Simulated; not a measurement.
# WSr2O6Ru, PBEsol: a self-consistent calculation at fixed positions

Program: an electronic-structure code (development build), plane waves with its own PAW datasets. The cell is a known structure type with other elements put in, at an estimated volume. It was generated, and needn't be a real material.

## Input

Lengths are in Å, energies in eV and positions fractional. Keys for the starting density, mixing and convergence are left out.

```yaml
crystal:
  lattice:
    - [0.0, 4.035298, 4.035298]
    - [4.035298, 0.0, 4.035298]
    - [4.035298, 4.035298, 0.0]
  atoms:
    - { symbol: W, position: [0.0, 0.0, 0.0] }
    - { symbol: Sr, position: [0.25, 0.25, 0.25] }
    - { symbol: Sr, position: [0.75, 0.75, 0.75] }
    - { symbol: O, position: [0.75, 0.25, 0.25] }
    - { symbol: O, position: [0.25, 0.75, 0.25] }
    - { symbol: O, position: [0.25, 0.75, 0.75] }
    - { symbol: O, position: [0.75, 0.25, 0.75] }
    - { symbol: O, position: [0.25, 0.25, 0.75] }
    - { symbol: O, position: [0.75, 0.75, 0.25] }
    - { symbol: Ru, position: [0.5, 0.5, 0.5] }
kpoints:
  mp_grid: { grid: [4, 4, 4], shift: [0.0, 0.0, 0.0] }
magnetization:
  spin_polarized: true
  magnetic_field: -3.52
scf:
  occupations: { method: cold, width: 0.0834 }
hamiltonian:
  pseudopotentials: { kind: paw }
  xc: pbesol
basis:
  ecutwfc: 420
```

## Result

- Free energy: -26429.6766 eV per cell, -2642.9677 eV per atom (its zero depends on the PAW datasets)
- Energy extrapolated to zero smearing: -26429.6766 eV per cell
- Valence electrons: 86
- k-points at the start of the run: 8
- Spin: collinear, with every site's spin moment under 0.01 μB

Electrons near each atom are the smooth valence density's integral over a sphere (radii in Å: W 1.40, Sr 1.40, O 0.95, Ru 1.40). The spheres may overlap, only waves up to 11 Å⁻¹ are summed, and the values aren't ionic charges.

| Atom | Electrons |
|---|---|
| W 1 | 12.85 |
| Sr 2 | 8.00 |
| Sr 3 | 8.00 |
| O 4 | 5.69 |
| O 5 | 5.69 |
| O 6 | 5.69 |
| O 7 | 5.69 |
| O 8 | 5.69 |
| O 9 | 5.69 |
| Ru 10 | 15.68 |

Long-wave Fourier components of the smooth valence density, as its integral over the cell times exp(-iG·r), in electrons:

| h k l | d, Å | Re | Im |
|---|---|---|---|
| 0 0 1 | 4.660 | -2.44 | 0.00 |
| 0 1 0 | 4.660 | -2.44 | 0.00 |
| 1 0 0 | 4.660 | -2.44 | 0.00 |
| 1 1 1 | 4.660 | -2.44 | 0.00 |
| 0 1 1 | 4.035 | 19.1 | 0.00 |
| 1 0 1 | 4.035 | 19.1 | 0.00 |
| 1 1 0 | 4.035 | 19.1 | 0.00 |
| 0 1 -1 | 2.853 | 15.9 | 0.00 |
| 1 0 -1 | 2.853 | 15.9 | 0.00 |
| 1 1 2 | 2.853 | 15.9 | 0.00 |
| 1 2 1 | 2.853 | 15.9 | 0.00 |
| 1 -1 0 | 2.853 | 15.9 | 0.00 |
| 2 1 1 | 2.853 | 15.9 | 0.00 |
| 0 1 2 | 2.433 | -2.24 | 0.00 |

This state isn't known to be the ground state.
